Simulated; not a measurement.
# BRh6Dy8, r2SCAN: a self-consistent calculation at fixed positions

Program: an electronic-structure code (development build), plane waves with its own PAW datasets. The system is an isolated atom, molecule or cluster in a periodic box.

## Input

Lengths are in Å, energies in eV and positions fractional. Keys for the starting density, mixing and convergence are left out.

```yaml
crystal:
  lattice:
    - [11.116603, 0.0, 0.0]
    - [0.0, 11.116603, 0.0]
    - [0.0, 0.0, 11.116603]
  atoms:
    - { symbol: B, position: [0.5, 0.5, 0.5] }
    - { symbol: Rh, position: [0.317020417, 0.5, 0.5] }
    - { symbol: Rh, position: [0.5, 0.317020417, 0.5] }
    - { symbol: Rh, position: [0.5, 0.5, 0.317020417] }
    - { symbol: Dy, position: [0.317020417, 0.317020417, 0.317020417] }
    - { symbol: Rh, position: [0.5, 0.5, 0.682979583] }
    - { symbol: Dy, position: [0.317020417, 0.317020417, 0.682979583] }
    - { symbol: Rh, position: [0.5, 0.682979583, 0.5] }
    - { symbol: Dy, position: [0.317020417, 0.682979583, 0.317020417] }
    - { symbol: Dy, position: [0.317020417, 0.682979583, 0.682979583] }
    - { symbol: Rh, position: [0.682979583, 0.5, 0.5] }
    - { symbol: Dy, position: [0.682979583, 0.317020417, 0.317020417] }
    - { symbol: Dy, position: [0.682979583, 0.317020417, 0.682979583] }
    - { symbol: Dy, position: [0.682979583, 0.682979583, 0.317020417] }
    - { symbol: Dy, position: [0.682979583, 0.682979583, 0.682979583] }
kpoints:
  mp_grid: { grid: [1, 1, 1], shift: [0.0, 0.0, 0.0] }
magnetization:
  spin_polarized: false
scf:
  occupations: { method: fermi_dirac, width: 0.0173 }
hamiltonian:
  pseudopotentials: { kind: paw }
  xc: r2scan
total_charge: 1
basis:
  ecutwfc: 500
```

## Result

- Free energy: -123549.1476 eV per cell, -8236.6098 eV per atom (its zero depends on the PAW datasets)
- Energy extrapolated to zero smearing: -123548.9998 eV per cell
- Valence electrons: 264
- k-points at the start of the run: 1 (the crystal's symmetry wasn't imposed)
- Spin: not polarised

Electrons near each atom are the smooth valence density's integral over a sphere (radii in Å: B 1.15, Rh 1.40, Dy 1.40). The spheres may overlap, only waves up to 11 Å⁻¹ are summed, and the values aren't ionic charges.

| Atom | Electrons |
|---|---|
| B 1 | 3.71 |
| Rh 2 | 16.40 |
| Rh 3 | 16.40 |
| Rh 4 | 16.40 |
| Dy 5 | 17.79 |
| Rh 6 | 16.40 |
| Dy 7 | 17.79 |
| Rh 8 | 16.40 |
| Dy 9 | 17.79 |
| Dy 10 | 17.79 |
| Rh 11 | 16.40 |
| Dy 12 | 17.79 |
| Dy 13 | 17.79 |
| Dy 14 | 17.79 |
| Dy 15 | 17.79 |

Long-wave Fourier components of the smooth valence density, as its integral over the cell times exp(-iG·r), in electrons:

| h k l | d, Å | Re | Im |
|---|---|---|---|
| 0 0 1 | 11.117 | -145 | 0.00 |
| 0 1 0 | 11.117 | -145 | 0.00 |
| 1 0 0 | 11.117 | -145 | 0.00 |
| 0 1 1 | 7.861 | 84.9 | 0.00 |
| 0 1 -1 | 7.861 | 84.9 | 0.00 |
| 1 0 1 | 7.861 | 84.9 | -0.01 |
| 1 0 -1 | 7.861 | 84.9 | -0.01 |
| 1 1 0 | 7.861 | 84.9 | 0.01 |
| 1 -1 0 | 7.861 | 84.9 | 0.01 |
| 1 1 1 | 6.418 | -49.4 | 0.00 |
| 1 1 -1 | 6.418 | -49.4 | 0.00 |
| 1 -1 1 | 6.418 | -49.4 | 0.00 |
| 1 -1 -1 | 6.418 | -49.4 | 0.00 |
| 0 0 2 | 5.558 | -46.7 | 0.00 |

This state isn't known to be the ground state.
